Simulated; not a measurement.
# TlCa2F6Nb, PBE: a self-consistent calculation at fixed positions

Program: an electronic-structure code (development build), plane waves with its own PAW datasets. The cell is a known structure type with other elements put in, at an estimated volume. It was generated, and needn't be a real material.

## Input

Lengths are in Å, energies in eV and positions fractional. Keys for the starting density, mixing and convergence are left out.

```yaml
crystal:
  lattice:
    - [0.0, 4.450301, 4.450301]
    - [4.450301, 0.0, 4.450301]
    - [4.450301, 4.450301, 0.0]
  atoms:
    - { symbol: Tl, position: [0.5, 0.5, 0.5] }
    - { symbol: Ca, position: [0.25, 0.25, 0.25] }
    - { symbol: Ca, position: [0.75, 0.75, 0.75] }
    - { symbol: F, position: [0.782, 0.218, 0.218] }
    - { symbol: F, position: [0.218, 0.782, 0.218] }
    - { symbol: F, position: [0.218, 0.782, 0.782] }
    - { symbol: F, position: [0.782, 0.218, 0.782] }
    - { symbol: F, position: [0.218, 0.218, 0.782] }
    - { symbol: F, position: [0.782, 0.782, 0.218] }
    - { symbol: Nb, position: [0.0, 0.0, 0.0] }
kpoints:
  mp_grid: { grid: [4, 4, 4], shift: [0.0, 0.0, 0.0] }
magnetization:
  spin_polarized: false
scf:
  occupations: { method: fermi_dirac }
  lower_state_search: "off"
hamiltonian:
  pseudopotentials: { kind: paw }
  xc: pbe
basis:
  ecutwfc: 420
```

## Result

- Free energy: -24483.7156 eV per cell, -2448.3716 eV per atom (its zero depends on the PAW datasets)
- Energy extrapolated to zero smearing: -24483.5662 eV per cell
- Valence electrons: 88
- k-points at the start of the run: 8
- Spin: not polarised

Electrons near each atom are the smooth valence density's integral over a sphere (radii in Å: Tl 1.40, Ca 1.40, F 0.96, Nb 1.40). The spheres may overlap, only waves up to 11 Å⁻¹ are summed, and the values aren't ionic charges.

| Atom | Electrons |
|---|---|
| Tl 1 | 11.29 |
| Ca 2 | 8.27 |
| Ca 3 | 8.27 |
| F 4 | 6.74 |
| F 5 | 6.74 |
| F 6 | 6.74 |
| F 7 | 6.74 |
| F 8 | 6.74 |
| F 9 | 6.74 |
| Nb 10 | 12.40 |

Long-wave Fourier components of the smooth valence density, as its integral over the cell times exp(-iG·r), in electrons:

| h k l | d, Å | Re | Im |
|---|---|---|---|
| 0 0 1 | 5.139 | 7.44 | 0.00 |
| 0 1 0 | 5.139 | 7.44 | 0.00 |
| 1 0 0 | 5.139 | 7.44 | 0.00 |
| 1 1 1 | 5.139 | 7.44 | 0.00 |
| 0 1 1 | 4.450 | 18.0 | 0.00 |
| 1 0 1 | 4.450 | 18.0 | 0.00 |
| 1 1 0 | 4.450 | 18.0 | 0.00 |
| 1 2 1 | 3.147 | 16.5 | 0.00 |
| 2 1 1 | 3.147 | 16.5 | 0.00 |
| 0 1 -1 | 3.147 | 16.5 | 0.00 |
| 1 0 -1 | 3.147 | 16.5 | 0.00 |
| 1 1 2 | 3.147 | 16.5 | 0.00 |
| 1 -1 0 | 3.147 | 16.5 | 0.00 |
| 0 1 2 | 2.684 | -1.84 | 0.00 |

This state isn't known to be the ground state.
